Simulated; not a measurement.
# Li2Mn2O4, r2SCAN +U: a self-consistent calculation at fixed positions

Program: an electronic-structure code (development build), plane waves with its own PAW datasets. The cell is a known structure type with other elements put in, at an estimated volume. It was generated, and needn't be a real material.

## Input

Lengths are in Å, energies in eV and positions fractional. Keys for the starting density, mixing and convergence are left out.

```yaml
crystal:
  lattice:
    - [4.55412775, 0.0, 0.0]
    - [0.0, 2.79257199, 0.0]
    - [0.0, 0.0, 5.7218962]
  atoms:
    - { symbol: Li, position: [0.25, 0.25, 0.083] }
    - { symbol: Li, position: [0.75, 0.75, 0.917] }
    - { symbol: Mn, position: [0.25, 0.25, 0.631] }
    - { symbol: Mn, position: [0.75, 0.75, 0.369] }
    - { symbol: O, position: [0.75, 0.25, 0.141] }
    - { symbol: O, position: [0.25, 0.75, 0.859] }
    - { symbol: O, position: [0.75, 0.25, 0.612] }
    - { symbol: O, position: [0.25, 0.75, 0.388] }
kpoints:
  mp_grid: { grid: [4, 6, 3], shift: [0.5, 0.5, 0.5] }
magnetization:
  spin_polarized: true
scf:
  occupations: { method: gaussian, width: 0.0329 }
hamiltonian:
  pseudopotentials: { kind: paw }
  xc: r2scan
  hubbard:
    projectors: all-electron-ortho-atomic
    sites: [{ species: Mn, l: d, u_eff: 5.54 }]
total_charge: -2
basis:
  ecutwfc: 500
```

## Result

- Free energy: -10473.8352 eV per cell, -1309.2294 eV per atom (its zero depends on the PAW datasets)
- Energy extrapolated to zero smearing: -10473.8352 eV per cell
- Valence electrons: 62
- k-points at the start of the run: 36 (the crystal's symmetry wasn't imposed)
- Spin: collinear
- Total spin moment of the cell: about 0.0 μB

Electrons near each atom are the smooth valence density's integral over a sphere (radii in Å: Li 1.40, Mn 1.40, O 0.95). The spheres may overlap, only waves up to 11 Å⁻¹ are summed, and the values aren't ionic charges. The spin moments are the program's own, from other spheres that don't overlap.

| Atom | Electrons | Spin moment, μB |
|---|---|---|
| Li 1 | 3.85 | 0.01 |
| Li 2 | 3.85 | -0.01 |
| Mn 3 | 15.38 | 3.95 |
| Mn 4 | 15.38 | -3.95 |
| O 5 | 5.95 | -0.10 |
| O 6 | 5.95 | 0.10 |
| O 7 | 5.91 | -0.03 |
| O 8 | 5.91 | 0.03 |

Long-wave Fourier components of the smooth valence density, as its integral over the cell times exp(-iG·r), in electrons:

| h k l | d, Å | Re | Im |
|---|---|---|---|
| 0 0 1 | 5.722 | -15.1 | 0.00 |
| 1 0 1 | 3.563 | 15.9 | 0.00 |
| 1 0 -1 | 3.563 | -15.9 | 0.00 |
| 0 1 1 | 2.510 | 10.9 | 0.00 |
| 0 1 -1 | 2.510 | -10.9 | 0.00 |
| 1 0 2 | 2.423 | -5.53 | 0.00 |
| 1 0 -2 | 2.423 | 5.53 | 0.00 |
| 1 1 0 | 2.381 | -5.79 | 0.00 |
| 1 -1 0 | 2.381 | 5.79 | 0.00 |
| 2 0 0 | 2.277 | -35.2 | 0.00 |
| 1 1 1 | 2.198 | 7.75 | 0.00 |
| 1 1 -1 | 2.198 | 7.75 | 0.00 |
| 1 -1 1 | 2.198 | -7.75 | 0.00 |
| 1 -1 -1 | 2.198 | -7.75 | 0.00 |

This state isn't known to be the ground state.
